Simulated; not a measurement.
# F4Se4La4, r2SCAN: a self-consistent calculation at fixed positions

Program: an electronic-structure code (development build), plane waves with its own PAW datasets. The cell is a crystal's, with a point defect. It was generated, and needn't be a real material. It carries a charge of +2 e.

## Input

Lengths are in Å, energies in eV and positions fractional. Keys for the starting density, mixing and convergence are left out.

```yaml
crystal:
  lattice:
    - [8.169944, 0.013704, -0.023]
    - [0.006852, 4.191797, -0.011101]
    - [-0.01984, -0.019151, 7.100767]
  atoms:
    - { symbol: F, position: [0.372468, 0.244144, 0.003269] }
    - { symbol: F, position: [0.875164, 0.269943, 0.980621] }
    - { symbol: F, position: [0.10894, 0.73608, 0.980169] }
    - { symbol: Se, position: [0.604242, 0.764179, 0.010206] }
    - { symbol: La, position: [0.142252, 0.256303, 0.207257] }
    - { symbol: La, position: [0.627731, 0.168711, 0.262657] }
    - { symbol: La, position: [0.360237, 0.800162, 0.695391] }
    - { symbol: La, position: [0.884488, 0.821241, 0.785858] }
    - { symbol: F, position: [0.185185, 0.241638, 0.659616] }
    - { symbol: Se, position: [0.6277, 0.283053, 0.635479] }
    - { symbol: Se, position: [0.371078, 0.733586, 0.350718] }
    - { symbol: Se, position: [0.839902, 0.768093, 0.358804] }
kpoints:
  mp_grid: { grid: [3, 4, 3], shift: [0.5, 0.0, 0.5] }
magnetization:
  spin_polarized: false
scf:
  occupations: { method: fermi_dirac }
  lower_state_search: "off"
hamiltonian:
  pseudopotentials: { kind: paw }
  xc: r2scan
total_charge: 2
basis:
  ecutwfc: 500
```

## Result

- Free energy: -50252.3095 eV per cell, -4187.6925 eV per atom (its zero depends on the PAW datasets)
- Energy extrapolated to zero smearing: -50252.2381 eV per cell
- Valence electrons: 134
- k-points at the start of the run: 19
- Spin: not polarised

Electrons near each atom are the smooth valence density's integral over a sphere (radii in Å: F 0.96, Se 1.40, La 1.40). The spheres may overlap, only waves up to 11 Å⁻¹ are summed, and the values aren't ionic charges.

| Atom | Electrons |
|---|---|
| F 1 | 6.69 |
| F 2 | 6.72 |
| F 3 | 6.72 |
| Se 4 | 15.18 |
| La 5 | 7.94 |
| La 6 | 8.48 |
| La 7 | 8.20 |
| La 8 | 8.08 |
| F 9 | 6.69 |
| Se 10 | 15.06 |
| Se 11 | 15.36 |
| Se 12 | 15.17 |

Long-wave Fourier components of the smooth valence density, as the integral over the cell of the density times exp(-iG·r), in electrons:

| h k l | d, Å | Re | Im |
|---|---|---|---|
| 1 0 0 | 8.170 | -16.5 | 9.78 |
| 0 0 1 | 7.101 | 3.99 | -6.52 |
| 1 0 -1 | 5.374 | 5.23 | 0.00 |
| 1 0 1 | 5.345 | 3.86 | 0.94 |
| 0 1 0 | 4.192 | 5.32 | 13.5 |
| 2 0 0 | 4.085 | -8.52 | 1.19 |
| 1 1 0 | 3.735 | -1.98 | 2.02 |
| 1 -1 0 | 3.724 | 2.34 | 3.47 |
| 0 1 -1 | 3.618 | -13.9 | 1.28 |
| 0 1 1 | 3.601 | 16.1 | 0.14 |
| 0 0 2 | 3.550 | 1.42 | 4.42 |
| 2 0 -1 | 3.549 | -0.40 | -12.4 |
| 2 0 1 | 3.532 | 21.1 | -9.20 |
| 1 1 -1 | 3.315 | -9.32 | -13.5 |

This state isn't known to be the ground state.
